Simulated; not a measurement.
# Br15Pd2Hg4Rb4, revPBE: a self-consistent calculation at fixed positions

Program: an electronic-structure code (development build), plane waves with its own PAW datasets. The cell is a crystal's, with a point defect. It was generated, and needn't be a real material.

## Input

Lengths are in Å, energies in eV and positions fractional. Keys for the starting density, mixing and convergence are left out.

```yaml
crystal:
  lattice:
    - [6.01709, 10.832588, -0.023421]
    - [5.900192, -3.545789, 0.188387]
    - [-2.757841, -3.47114, -9.762233]
  atoms:
    - { symbol: Br, position: [0.805707, 0.755017, 0.716076] }
    - { symbol: Br, position: [0.297581, 0.221213, 0.670241] }
    - { symbol: Br, position: [0.672421, 0.789741, 0.309604] }
    - { symbol: Br, position: [0.198935, 0.282359, 0.293908] }
    - { symbol: Pd, position: [0.995241, 0.94021, 0.973286] }
    - { symbol: Pd, position: [0.522798, 0.447605, 0.009842] }
    - { symbol: Br, position: [0.893261, 0.306031, 0.486074] }
    - { symbol: Br, position: [0.448211, 0.772463, 0.499782] }
    - { symbol: Br, position: [0.596505, 0.236446, 0.509495] }
    - { symbol: Br, position: [0.082007, 0.710459, 0.497809] }
    - { symbol: Br, position: [0.908553, 0.271103, 0.896463] }
    - { symbol: Br, position: [0.356054, 0.760252, 0.852028] }
    - { symbol: Br, position: [0.392235, 0.466121, 0.136921] }
    - { symbol: Br, position: [0.864712, 0.005099, 0.101954] }
    - { symbol: Br, position: [0.130791, 0.741373, 0.135237] }
    - { symbol: Br, position: [0.127226, 0.027562, 0.884325] }
    - { symbol: Br, position: [0.637883, 0.517991, 0.874899] }
    - { symbol: Hg, position: [0.871396, 0.998826, 0.610013] }
    - { symbol: Hg, position: [0.35163, 0.489538, 0.598296] }
    - { symbol: Hg, position: [0.631186, 0.494531, 0.390107] }
    - { symbol: Hg, position: [0.139381, 0.012483, 0.392947] }
    - { symbol: Rb, position: [0.123832, 0.500859, 0.815607] }
    - { symbol: Rb, position: [0.624927, 0.040098, 0.854291] }
    - { symbol: Rb, position: [0.389003, 0.004959, 0.1925] }
    - { symbol: Rb, position: [0.916169, 0.482911, 0.179108] }
kpoints:
  mp_grid: { grid: [2, 3, 2], shift: [0.0, 0.5, 0.5] }
magnetization:
  spin_polarized: false
scf:
  occupations: { method: fermi_dirac, width: 0.081 }
  lower_state_search: "off"
hamiltonian:
  pseudopotentials: { kind: paw }
  xc: revpbe
basis:
  ecutwfc: 420
```

## Result

- Free energy: -124173.3699 eV per cell, -4966.9348 eV per atom (its zero depends on the PAW datasets)
- Energy extrapolated to zero smearing: -124173.3033 eV per cell
- Valence electrons: 257
- k-points at the start of the run: 6
- Spin: not polarised

Electrons near each atom are the smooth valence density's integral over a sphere (radii in Å: Br 1.40, Pd 1.40, Hg 1.40, Rb 1.40). The spheres may overlap, only waves up to 11 Å⁻¹ are summed, and the values aren't ionic charges.

| Atom | Electrons |
|---|---|
| Br 1 | 6.13 |
| Br 2 | 6.28 |
| Br 3 | 6.14 |
| Br 4 | 6.11 |
| Pd 5 | 17.37 |
| Pd 6 | 17.08 |
| Br 7 | 6.03 |
| Br 8 | 6.02 |
| Br 9 | 6.14 |
| Br 10 | 6.03 |
| Br 11 | 6.08 |
| Br 12 | 6.03 |
| Br 13 | 6.12 |
| Br 14 | 6.13 |
| Br 15 | 6.14 |
| Br 16 | 6.22 |
| Br 17 | 6.12 |
| Hg 18 | 18.49 |
| Hg 19 | 18.59 |
| Hg 20 | 18.62 |
| Hg 21 | 18.48 |
| Rb 22 | 7.47 |
| Rb 23 | 7.47 |
| Rb 24 | 7.46 |
| Rb 25 | 7.47 |

Long-wave Fourier components of the smooth valence density, as its integral over the cell times exp(-iG·r), in electrons:

| h k l | d, Å | Re | Im |
|---|---|---|---|
| 1 0 0 | 11.293 | 6.08 | -3.68 |
| 0 0 1 | 9.747 | -12.9 | 3.81 |
| 1 0 -1 | 9.574 | 10.1 | -1.83 |
| 0 1 0 | 6.847 | -1.90 | -0.69 |
| 1 0 1 | 6.223 | 2.16 | 7.96 |
| 2 0 -1 | 6.089 | 64.9 | 4.23 |
| 1 -1 0 | 6.053 | 62.7 | -6.05 |
| 0 1 -1 | 5.890 | 2.82 | -1.28 |
| 1 1 0 | 5.675 | 63.2 | 6.79 |
| 1 1 -1 | 5.672 | 39.1 | 1.47 |
| 2 0 0 | 5.647 | 19.6 | -2.37 |
| 1 -1 -1 | 5.472 | 27.0 | -9.57 |
| 0 1 1 | 5.354 | 2.42 | 8.46 |
| 1 0 -2 | 5.343 | 6.15 | 6.05 |

This state isn't known to be the ground state.
